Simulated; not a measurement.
# Rh3Nb, PBE: a self-consistent calculation at fixed positions

Program: an electronic-structure code (development build), plane waves with its own PAW datasets. The cell is a known structure type with other elements put in, then strained and with its atoms displaced. It was generated, and needn't be a real material.

## Input

Lengths are in Å, energies in eV and positions fractional. Keys for the starting density, mixing and convergence are left out.

```yaml
crystal:
  lattice:
    - [3.874001, 0.099926, -0.061744]
    - [0.099926, 3.722403, -0.09427]
    - [-0.061744, -0.09427, 3.845199]
  atoms:
    - { symbol: Rh, position: [0.962717, 0.472057, 0.535734] }
    - { symbol: Rh, position: [0.494507, 0.997671, 0.435635] }
    - { symbol: Rh, position: [0.493706, 0.481512, 0.032277] }
    - { symbol: Nb, position: [0.018052, 0.008469, 0.976301] }
kpoints:
  mp_grid: { grid: [5, 5, 5], shift: [0.5, 0.5, 0.0] }
magnetization:
  spin_polarized: false
scf:
  occupations: { method: fermi_dirac }
  lower_state_search: "off"
hamiltonian:
  pseudopotentials: { kind: paw }
  xc: pbe
basis:
  ecutwfc: 420
```

## Result

- Free energy: -23761.7312 eV per cell, -5940.4328 eV per atom (its zero depends on the PAW datasets)
- Energy extrapolated to zero smearing: -23761.6830 eV per cell
- Valence electrons: 64
- k-points at the start of the run: 63
- Spin: not polarised

Electrons near each atom are the smooth valence density's integral over a sphere (radii in Å: Rh 1.40, Nb 1.40). The spheres may overlap, only waves up to 11 Å⁻¹ are summed, and the values aren't ionic charges.

| Atom | Electrons |
|---|---|
| Rh 1 | 16.70 |
| Rh 2 | 16.77 |
| Rh 3 | 16.77 |
| Nb 4 | 11.74 |

Long-wave Fourier components of the smooth valence density, as its integral over the cell times exp(-iG·r), in electrons:

| h k l | d, Å | Re | Im |
|---|---|---|---|
| 1 0 0 | 3.869 | -4.54 | 1.02 |
| 0 0 1 | 3.840 | -3.17 | -3.44 |
| 0 1 0 | 3.715 | -3.89 | -3.91 |
| 1 0 -1 | 2.767 | -3.36 | -12.0 |
| 1 1 0 | 2.751 | -3.17 | -3.95 |
| 0 1 -1 | 2.737 | -3.45 | 3.29 |
| 1 0 1 | 2.685 | -4.55 | 5.82 |
| 1 -1 0 | 2.613 | -3.72 | -1.79 |
| 0 1 1 | 2.608 | -2.88 | -2.98 |
| 1 1 -1 | 2.300 | 26.1 | 3.34 |
| 1 1 1 | 2.178 | 25.9 | 4.25 |
| 1 -1 1 | 2.175 | 25.7 | 0.16 |
| 1 -1 -1 | 2.147 | 25.3 | -0.65 |
| 2 0 0 | 1.934 | 21.5 | 3.01 |

This state isn't known to be the ground state.
